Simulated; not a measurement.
# N4Mg8F4, PBE: a self-consistent calculation at fixed positions

Program: an electronic-structure code (development build), plane waves with its own PAW datasets. The cell is a slab in vacuum. It was generated, and needn't be a real material.

## Input

Lengths are in Å, energies in eV and positions fractional. Keys for the starting density, mixing and convergence are left out.

```yaml
crystal:
  lattice:
    - [4.160162, 0.0, 0.0]
    - [0.018239, 4.137824, 0.0]
    - [0.0, 0.0, 20.830651]
  atoms:
    - { symbol: "N", position: [0.787878, 0.796126, 0.145169] }
    - { symbol: "N", position: [0.293819, 0.288849, 0.3865] }
    - { symbol: "N", position: [0.300219, 0.792769, 0.020801] }
    - { symbol: "N", position: [0.780482, 0.281567, 0.261569] }
    - { symbol: Mg, position: [0.280298, 0.293502, 0.062349] }
    - { symbol: Mg, position: [0.780096, 0.796931, 0.303995] }
    - { symbol: Mg, position: [0.297205, 0.800278, 0.188627] }
    - { symbol: Mg, position: [0.797445, 0.302264, 0.427015] }
    - { symbol: Mg, position: [0.799992, 0.279876, 0.095805] }
    - { symbol: Mg, position: [0.289733, 0.793043, 0.340648] }
    - { symbol: Mg, position: [0.283301, 0.286786, 0.22078] }
    - { symbol: Mg, position: [0.78127, 0.807646, 0.460862] }
    - { symbol: F, position: [0.293482, 0.298446, 0.140004] }
    - { symbol: F, position: [0.798452, 0.804623, 0.384241] }
    - { symbol: F, position: [0.796485, 0.289237, 0.021875] }
    - { symbol: F, position: [0.291014, 0.7886, 0.267733] }
kpoints:
  mp_grid: { grid: [4, 4, 1], shift: [0.5, 0.0, 0.0] }
magnetization:
  spin_polarized: false
scf:
  occupations: { method: fermi_dirac }
  lower_state_search: "off"
hamiltonian:
  pseudopotentials: { kind: paw }
  xc: pbe
basis:
  ecutwfc: 420
```

## Result

- Free energy: -20141.9967 eV per cell, -1258.8748 eV per atom (its zero depends on the PAW datasets)
- Energy extrapolated to zero smearing: -20141.8744 eV per cell
- Valence electrons: 128
- k-points at the start of the run: 8
- Spin: not polarised

Electrons near each atom are the smooth valence density's integral over a sphere (radii in Å: N 1.02, Mg 1.40, F 0.96). The spheres may overlap, only waves up to 11 Å⁻¹ are summed, and the values aren't ionic charges.

| Atom | Electrons |
|---|---|
| N 1 | 4.62 |
| N 2 | 4.65 |
| N 3 | 4.34 |
| N 4 | 4.67 |
| Mg 5 | 10.51 |
| Mg 6 | 10.30 |
| Mg 7 | 10.36 |
| Mg 8 | 9.34 |
| Mg 9 | 10.97 |
| Mg 10 | 11.14 |
| Mg 11 | 10.22 |
| Mg 12 | 10.48 |
| F 13 | 6.95 |
| F 14 | 6.97 |
| F 15 | 6.84 |
| F 16 | 7.04 |

Long-wave Fourier components of the smooth valence density, as the integral over the cell of the density times exp(-iG·r), in electrons:

| h k l | d, Å | Re | Im |
|---|---|---|---|
| 0 0 1 | 20.831 | 5.02 | -83.3 |
| 0 0 2 | 10.415 | -3.90 | 0.40 |
| 0 0 3 | 6.944 | 6.44 | -25.4 |
| 0 0 4 | 5.208 | -1.89 | -1.67 |
| 0 0 5 | 4.166 | 5.22 | -16.4 |
| 1 0 0 | 4.160 | 0.25 | 0.43 |
| 0 1 0 | 4.138 | 2.28 | -1.13 |
| 1 0 1 | 4.080 | -12.4 | -15.7 |
| 1 0 -1 | 4.080 | 4.65 | -20.5 |
| 0 1 1 | 4.059 | -1.29 | -26.8 |
| 0 1 -1 | 4.059 | -11.8 | -20.5 |
| 1 0 2 | 3.863 | -9.34 | 25.3 |
| 1 0 -2 | 3.863 | 22.6 | 18.2 |
| 0 1 2 | 3.845 | -28.2 | -10.4 |

This state isn't known to be the ground state.
